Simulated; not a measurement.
# Pr5Co2Si6, r2SCAN: a self-consistent calculation at fixed positions

Program: an electronic-structure code (development build), plane waves with its own PAW datasets. The cell is a known structure type with other elements put in, then strained and with its atoms displaced. It was generated, and needn't be a real material.

## Input

Lengths are in Å, energies in eV and positions fractional. Keys for the starting density, mixing and convergence are left out.

```yaml
crystal:
  lattice:
    - [2.895396, 5.01252, 0.002028]
    - [-2.891992, 5.010555, 0.003379]
    - [-0.003174, -3.336312, 8.74441]
  atoms:
    - { symbol: Pr, position: [0.426166, 0.405829, 0.250729] }
    - { symbol: Pr, position: [0.578778, 0.579823, 0.74693] }
    - { symbol: Pr, position: [0.002508, 0.001194, 0.010838] }
    - { symbol: Pr, position: [0.257368, 0.25936, 0.755864] }
    - { symbol: Pr, position: [0.747548, 0.749183, 0.247281] }
    - { symbol: Co, position: [0.132749, 0.111984, 0.349805] }
    - { symbol: Co, position: [0.863217, 0.875523, 0.628223] }
    - { symbol: Si, position: [0.820341, 0.173815, 0.498105] }
    - { symbol: Si, position: [0.497131, 0.845244, 0.504299] }
    - { symbol: Si, position: [0.14923, 0.508979, 0.500906] }
    - { symbol: Si, position: [0.182077, 0.810334, 0.488204] }
    - { symbol: Si, position: [0.516643, 0.168767, 0.500833] }
    - { symbol: Si, position: [0.829885, 0.506683, 0.492509] }
kpoints:
  mp_grid: { grid: [4, 4, 2], shift: [0.0, 0.0, 0.0] }
magnetization:
  spin_polarized: false
scf:
  occupations: { method: fermi_dirac }
  lower_state_search: standard
hamiltonian:
  pseudopotentials: { kind: paw }
  xc: r2scan
basis:
  ecutwfc: 500
```

## Result

- Free energy: -48822.6243 eV per cell, -3755.5865 eV per atom (its zero depends on the PAW datasets)
- Energy extrapolated to zero smearing: -48821.9519 eV per cell
- Valence electrons: 123
- k-points at the start of the run: 20
- Spin: not polarised

Electrons near each atom are the smooth valence density's integral over a sphere (radii in Å: Pr 1.40, Co 1.39, Si 1.40). The spheres may overlap, only waves up to 11 Å⁻¹ are summed, and the values aren't ionic charges.

| Atom | Electrons |
|---|---|
| Pr 1 | 10.61 |
| Pr 2 | 10.59 |
| Pr 3 | 10.32 |
| Pr 4 | 10.55 |
| Pr 5 | 10.59 |
| Co 6 | 17.21 |
| Co 7 | 17.62 |
| Si 8 | 5.09 |
| Si 9 | 5.33 |
| Si 10 | 5.27 |
| Si 11 | 5.01 |
| Si 12 | 5.32 |
| Si 13 | 5.27 |

Long-wave Fourier components of the smooth valence density, as its integral over the cell times exp(-iG·r), in electrons:

| h k l | d, Å | Re | Im |
|---|---|---|---|
| 0 0 1 | 8.746 | -30.0 | -2.59 |
| 1 0 0 | 4.924 | 12.0 | 0.80 |
| 0 1 0 | 4.922 | 14.8 | 0.36 |
| 1 1 -1 | 4.922 | 17.6 | -0.59 |
| 1 1 0 | 4.683 | -0.23 | 1.19 |
| 1 0 -1 | 4.683 | 4.20 | -0.07 |
| 0 1 -1 | 4.679 | 2.09 | 0.86 |
| 0 0 2 | 4.373 | -16.9 | -1.34 |
| 0 1 1 | 3.984 | -12.4 | -4.80 |
| 1 0 1 | 3.983 | -12.0 | -3.86 |
| 1 1 -2 | 3.980 | -12.5 | 2.81 |
| 1 1 1 | 3.626 | -3.03 | -3.12 |
| 1 0 -2 | 3.625 | -4.60 | 3.43 |
| 0 1 -2 | 3.622 | -3.44 | 3.70 |

This state isn't known to be the ground state.
